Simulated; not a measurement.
# Zr4Re8, PBE: a self-consistent calculation at fixed positions

Program: an electronic-structure code (development build), plane waves with its own PAW datasets. The cell is strained, with displaced atoms. It was generated, and needn't be a real material.

## Input

Lengths are in Å, energies in eV and positions fractional. Keys for the starting density, mixing and convergence are left out.

```yaml
crystal:
  lattice:
    - [5.332105, 0.005164, -0.023444]
    - [-2.66158, 4.596042, 0.028281]
    - [-0.038293, 0.03123, 8.697212]
  atoms:
    - { symbol: Zr, position: [0.303414, 0.634965, 0.03066] }
    - { symbol: Zr, position: [0.6086, 0.326913, 0.570882] }
    - { symbol: Zr, position: [0.342435, 0.719115, 0.438396] }
    - { symbol: Zr, position: [0.700295, 0.346669, 0.949684] }
    - { symbol: Re, position: [0.800232, 0.669765, 0.263967] }
    - { symbol: Re, position: [0.1653, 0.801652, 0.756278] }
    - { symbol: Re, position: [0.383376, 0.217218, 0.281724] }
    - { symbol: Re, position: [0.174914, 0.313046, 0.725491] }
    - { symbol: Re, position: [0.856843, 0.207291, 0.250988] }
    - { symbol: Re, position: [0.726821, 0.825457, 0.732454] }
    - { symbol: Re, position: [0.948401, 0.949477, 0.013787] }
    - { symbol: Re, position: [0.918887, 0.944223, 0.493166] }
kpoints:
  mp_grid: { grid: [4, 4, 2], shift: [0.5, 0.5, 0.5] }
magnetization:
  spin_polarized: false
scf:
  occupations: { method: gaussian, width: 0.0463 }
  lower_state_search: "off"
hamiltonian:
  pseudopotentials: { kind: paw }
  xc: pbe
basis:
  ecutwfc: 420
```

## Result

- Free energy: -103679.1104 eV per cell, -8639.9259 eV per atom (its zero depends on the PAW datasets)
- Energy extrapolated to zero smearing: -103679.1056 eV per cell
- Valence electrons: 168
- k-points at the start of the run: 16
- Spin: not polarised

Electrons near each atom are the smooth valence density's integral over a sphere (radii in Å: Zr 1.40, Re 1.40). The spheres may overlap, only waves up to 11 Å⁻¹ are summed, and the values aren't ionic charges.

| Atom | Electrons |
|---|---|
| Zr 1 | 10.06 |
| Zr 2 | 10.27 |
| Zr 3 | 10.14 |
| Zr 4 | 10.05 |
| Re 5 | 14.25 |
| Re 6 | 13.91 |
| Re 7 | 13.97 |
| Re 8 | 13.88 |
| Re 9 | 13.87 |
| Re 10 | 14.29 |
| Re 11 | 13.77 |
| Re 12 | 14.34 |

Long-wave Fourier components of the smooth valence density, as its integral over the cell times exp(-iG·r), in electrons:

| h k l | d, Å | Re | Im |
|---|---|---|---|
| 0 0 1 | 8.697 | -6.09 | 0.16 |
| 1 0 0 | 4.617 | 15.4 | 11.0 |
| 1 -1 0 | 4.609 | 21.5 | -2.20 |
| 0 1 0 | 4.598 | 9.59 | 5.99 |
| 0 0 2 | 4.348 | -17.1 | 1.65 |
| 1 -1 -1 | 4.091 | -0.07 | -0.31 |
| 1 0 -1 | 4.085 | -5.21 | -3.94 |
| 0 1 1 | 4.077 | -15.9 | 2.26 |
| 1 0 1 | 4.071 | 18.2 | 4.04 |
| 1 -1 1 | 4.053 | -11.1 | 2.90 |
| 0 1 -1 | 4.053 | 7.07 | -0.94 |
| 1 -1 -2 | 3.181 | -8.75 | 8.43 |
| 1 0 -2 | 3.172 | -4.37 | 4.25 |
| 0 1 2 | 3.171 | 0.70 | 7.98 |

This state isn't known to be the ground state.
